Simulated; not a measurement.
# SnNi, a composed functional: a self-consistent calculation at fixed positions

Program: an electronic-structure code (development build), plane waves with its own PAW datasets. The cell is a known structure type with other elements put in, at an estimated volume. It was generated, and needn't be a real material.

## Input

Lengths are in Å, energies in eV and positions fractional. Keys for the starting density, mixing and convergence are left out.

```yaml
crystal:
  lattice:
    - [0.0, 2.670021, 2.670021]
    - [2.670021, 0.0, 2.670021]
    - [2.670021, 2.670021, 0.0]
  atoms:
    - { symbol: Sn, position: [0.0, 0.0, 0.0] }
    - { symbol: Ni, position: [0.5, 0.5, 0.5] }
kpoints:
  mp_grid: { grid: [6, 6, 6], shift: [0.0, 0.0, 0.0] }
magnetization:
  spin_polarized: false
scf:
  occupations: { method: fermi_dirac }
  lower_state_search: "off"
hamiltonian:
  pseudopotentials: { kind: paw }
  xc: { exchange: r2scan, correlation: pbe }
basis:
  ecutwfc: 500
```

## Result

- Free energy: -11882.4973 eV per cell, -5941.2487 eV per atom (its zero depends on the PAW datasets)
- Energy extrapolated to zero smearing: -11882.4722 eV per cell
- Valence electrons: 32
- k-points at the start of the run: 16
- Spin: not polarised

Electrons near each atom are the smooth valence density's integral over a sphere (radii in Å: Sn 1.40, Ni 1.38). The spheres may overlap, only waves up to 11 Å⁻¹ are summed, and the values aren't ionic charges.

| Atom | Electrons |
|---|---|
| Sn 1 | 12.27 |
| Ni 2 | 17.61 |

Long-wave Fourier components of the smooth valence density, as its integral over the cell times exp(-iG·r), in electrons:

| h k l | d, Å | Re | Im |
|---|---|---|---|
| 0 0 1 | 3.083 | -5.51 | 0.00 |
| 0 1 0 | 3.083 | -5.51 | 0.00 |
| 1 0 0 | 3.083 | -5.51 | 0.00 |
| 1 1 1 | 3.083 | -5.51 | 0.00 |
| 0 1 1 | 2.670 | 20.1 | 0.00 |
| 1 0 1 | 2.670 | 20.1 | 0.00 |
| 1 1 0 | 2.670 | 20.1 | 0.00 |
| 0 1 -1 | 1.888 | 14.8 | 0.00 |
| 1 0 -1 | 1.888 | 14.8 | 0.00 |
| 1 1 2 | 1.888 | 14.8 | 0.00 |
| 1 -1 0 | 1.888 | 14.8 | 0.00 |
| 1 2 1 | 1.888 | 14.8 | 0.00 |
| 2 1 1 | 1.888 | 14.8 | 0.00 |
| 0 1 2 | 1.610 | -4.79 | 0.00 |

This state isn't known to be the ground state.
